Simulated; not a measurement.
# Pd2InSm, r2SCAN: a self-consistent calculation at fixed positions

Program: an electronic-structure code (development build), plane waves with its own PAW datasets. The cell is a known structure type with other elements put in, at an estimated volume. It was generated, and needn't be a real material.

## Input

Lengths are in Å, energies in eV and positions fractional. Keys for the starting density, mixing and convergence are left out.

```yaml
crystal:
  lattice:
    - [0.0, 3.425831, 3.425831]
    - [3.425831, 0.0, 3.425831]
    - [3.425831, 3.425831, 0.0]
  atoms:
    - { symbol: Pd, position: [0.25, 0.25, 0.25] }
    - { symbol: Pd, position: [0.75, 0.75, 0.75] }
    - { symbol: In, position: [0.0, 0.0, 0.0] }
    - { symbol: Sm, position: [0.5, 0.5, 0.5] }
kpoints:
  mp_grid: { grid: [5, 5, 5], shift: [0.0, 0.0, 0.0] }
magnetization:
  spin_polarized: false
scf:
  occupations: { method: fermi_dirac }
  lower_state_search: "off"
hamiltonian:
  pseudopotentials: { kind: paw }
  xc: r2scan
basis:
  ecutwfc: 500
```

## Result

- Free energy: -27839.0493 eV per cell, -6959.7623 eV per atom (its zero depends on the PAW datasets)
- Energy extrapolated to zero smearing: -27838.8395 eV per cell
- Valence electrons: 65
- k-points at the start of the run: 10
- Spin: not polarised

Electrons near each atom are the smooth valence density's integral over a sphere (radii in Å: Pd 1.40, In 1.40, Sm 1.40). The spheres may overlap, only waves up to 11 Å⁻¹ are summed, and the values aren't ionic charges.

| Atom | Electrons |
|---|---|
| Pd 1 | 17.31 |
| Pd 2 | 17.31 |
| In 3 | 11.51 |
| Sm 4 | 13.78 |

Long-wave Fourier components of the smooth valence density, as the integral over the cell of the density times exp(-iG·r), in electrons:

| h k l | d, Å | Re | Im |
|---|---|---|---|
| 0 1 0 | 3.956 | -1.57 | 0.00 |
| 1 0 0 | 3.956 | -1.57 | 0.00 |
| 0 0 1 | 3.956 | -1.57 | 0.00 |
| 1 1 1 | 3.956 | -1.57 | 0.00 |
| 0 1 1 | 3.426 | -7.57 | 0.00 |
| 1 0 1 | 3.426 | -7.57 | 0.00 |
| 1 1 0 | 3.426 | -7.57 | 0.00 |
| 0 1 -1 | 2.422 | 31.9 | 0.00 |
| 1 0 -1 | 2.422 | 31.9 | 0.00 |
| 1 -1 0 | 2.422 | 31.9 | 0.00 |
| 1 1 2 | 2.422 | 31.9 | 0.00 |
| 1 2 1 | 2.422 | 31.9 | 0.00 |
| 2 1 1 | 2.422 | 31.9 | 0.00 |
| 1 -1 1 | 2.066 | -0.42 | 0.00 |

A later search on this cell and these settings reached a state 104 meV per atom lower, so the state above isn't the ground state. Spin polarisation was switched off, and a magnetic state may lie much lower.
